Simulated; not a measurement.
# Ca2Cu4O8, LDA: a self-consistent calculation at fixed positions

Program: an electronic-structure code (development build), plane waves with its own PAW datasets. The cell is a known structure type with other elements put in, at an estimated volume. It was generated, and needn't be a real material.

## Input

Lengths are in Å, energies in eV and positions fractional. Keys for the starting density, mixing and convergence are left out.

```yaml
crystal:
  lattice:
    - [0.0, 4.3317249, 4.3317249]
    - [4.3317249, 0.0, 4.3317249]
    - [4.3317249, 4.3317249, 0.0]
  atoms:
    - { symbol: Ca, position: [0.125, 0.125, 0.125] }
    - { symbol: Ca, position: [0.875, 0.875, 0.875] }
    - { symbol: Cu, position: [0.5, 0.5, 0.5] }
    - { symbol: Cu, position: [0.0, 0.5, 0.5] }
    - { symbol: Cu, position: [0.5, 0.5, 0.0] }
    - { symbol: Cu, position: [0.5, 0.0, 0.5] }
    - { symbol: O, position: [0.26345, 0.26345, 0.26345] }
    - { symbol: O, position: [0.29035, 0.73655, 0.73655] }
    - { symbol: O, position: [0.26345, 0.26345, 0.70965] }
    - { symbol: O, position: [0.73655, 0.29035, 0.73655] }
    - { symbol: O, position: [0.70965, 0.26345, 0.26345] }
    - { symbol: O, position: [0.73655, 0.73655, 0.73655] }
    - { symbol: O, position: [0.26345, 0.70965, 0.26345] }
    - { symbol: O, position: [0.73655, 0.73655, 0.29035] }
kpoints:
  mp_grid: { grid: [4, 4, 4], shift: [0.0, 0.0, 0.0] }
magnetization:
  spin_polarized: false
scf:
  occupations: { method: gaussian, width: 0.0374 }
  lower_state_search: "off"
hamiltonian:
  pseudopotentials: { kind: paw }
  xc: lda
basis:
  ecutwfc: 420
```

## Result

- Free energy: -34203.6509 eV per cell, -2443.1179 eV per atom (its zero depends on the PAW datasets)
- Energy extrapolated to zero smearing: -34203.6427 eV per cell
- Valence electrons: 144
- k-points at the start of the run: 8
- Spin: not polarised

Electrons near each atom are the smooth valence density's integral over a sphere (radii in Å: Ca 1.40, Cu 1.40, O 0.95). The spheres may overlap, only waves up to 11 Å⁻¹ are summed, and the values aren't ionic charges.

| Atom | Electrons |
|---|---|
| Ca 1 | 9.15 |
| Ca 2 | 9.15 |
| Cu 3 | 18.89 |
| Cu 4 | 18.89 |
| Cu 5 | 18.89 |
| Cu 6 | 18.89 |
| O 7 | 5.59 |
| O 8 | 5.59 |
| O 9 | 5.59 |
| O 10 | 5.59 |
| O 11 | 5.59 |
| O 12 | 5.59 |
| O 13 | 5.59 |
| O 14 | 5.59 |

Long-wave Fourier components of the smooth valence density, as its integral over the cell times exp(-iG·r), in electrons:

| h k l | d, Å | Re | Im |
|---|---|---|---|
| 0 0 1 | 5.002 | -28.3 | 0.00 |
| 0 1 0 | 5.002 | -28.3 | 0.00 |
| 1 0 0 | 5.002 | -28.3 | 0.00 |
| 1 1 1 | 5.002 | 28.3 | 0.00 |
| 0 1 -1 | 3.063 | 12.7 | 0.00 |
| 1 0 -1 | 3.063 | 12.7 | 0.00 |
| 1 1 2 | 3.063 | -12.7 | 0.00 |
| 1 2 1 | 3.063 | -12.7 | 0.00 |
| 1 -1 0 | 3.063 | 12.7 | 0.00 |
| 2 1 1 | 3.063 | -12.7 | 0.00 |
| 0 1 2 | 2.612 | -32.7 | 0.00 |
| 0 2 1 | 2.612 | -32.7 | 0.00 |
| 1 0 2 | 2.612 | -32.7 | 0.00 |
| 1 1 -1 | 2.612 | 32.7 | 0.00 |

This state isn't known to be the ground state.
